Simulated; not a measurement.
# V2Pt2, a composed functional: a self-consistent calculation at fixed positions

Program: an electronic-structure code (development build), plane waves with its own PAW datasets. The cell is a known structure type with other elements put in, at an estimated volume. It was generated, and needn't be a real material.

## Input

Lengths are in Å, energies in eV and positions fractional. Keys for the starting density, mixing and convergence are left out.

```yaml
crystal:
  lattice:
    - [1.61277107, 2.79340127, 0.0]
    - [-1.61277107, 2.79340127, 0.0]
    - [0.0, 0.0, 5.38521512]
  atoms:
    - { symbol: V, position: [0.0, 0.0, 0.0], spin: 2.0 }
    - { symbol: V, position: [0.0, 0.0, 0.5], spin: 2.0 }
    - { symbol: Pt, position: [0.33333, 0.33334, 0.25] }
    - { symbol: Pt, position: [0.66666, 0.66667, 0.75] }
kpoints:
  mp_grid: { grid: [6, 6, 4], shift: [0, 0, 0] }
magnetization:
  spin_polarized: true
scf:
  occupations: { method: fermi_dirac, width: 0.0252 }
hamiltonian:
  pseudopotentials: { kind: paw }
  xc:
    exchange: pbe
    correlation: pbe
    exx: [{ coeff: 0.309, omega: 0.463 }, { coeff: 0.052 }]
basis:
  ecutwfc: 420
```

## Result

- Free energy: -30867.5961 eV per cell, -7716.8990 eV per atom (its zero depends on the PAW datasets)
- Energy extrapolated to zero smearing: -30867.5957 eV per cell
- Valence electrons: 62
- k-points at the start of the run: 21
- Spin: collinear
- Total spin moment of the cell: about 2.8 μB

Electrons near each atom are the smooth valence density's integral over a sphere (radii in Å: V 1.40, Pt 1.40). The spheres may overlap, only waves up to 11 Å⁻¹ are summed, and the values aren't ionic charges. The spin moments are the program's own, from other spheres that don't overlap.

| Atom | Electrons | Spin moment, μB |
|---|---|---|
| V 1 | 13.80 | 1.16 |
| V 2 | 13.79 | 1.05 |
| Pt 3 | 17.98 | 0.09 |
| Pt 4 | 17.98 | 0.09 |

Long-wave Fourier components of the smooth valence density, as its integral over the cell times exp(-iG·r), in electrons:

| h k l | d, Å | Re | Im |
|---|---|---|---|
| 0 1 0 | 2.793 | 5.71 | 0.00 |
| 1 0 0 | 2.793 | 5.71 | 0.00 |
| 1 1 0 | 2.793 | 5.70 | 0.00 |
| 0 0 2 | 2.693 | -4.09 | 0.00 |
| 0 1 1 | 2.480 | -15.3 | 0.00 |
| 0 1 -1 | 2.480 | 15.3 | 0.00 |
| 1 0 1 | 2.480 | -15.3 | 0.00 |
| 1 0 -1 | 2.480 | 15.3 | 0.00 |
| 1 1 1 | 2.480 | 15.3 | 0.00 |
| 1 1 -1 | 2.480 | -15.3 | 0.00 |
| 0 1 2 | 1.939 | 16.9 | 0.00 |
| 0 1 -2 | 1.939 | 17.0 | 0.00 |
| 1 0 2 | 1.939 | 16.9 | 0.00 |
| 1 0 -2 | 1.939 | 17.0 | 0.00 |

This state isn't known to be the ground state.
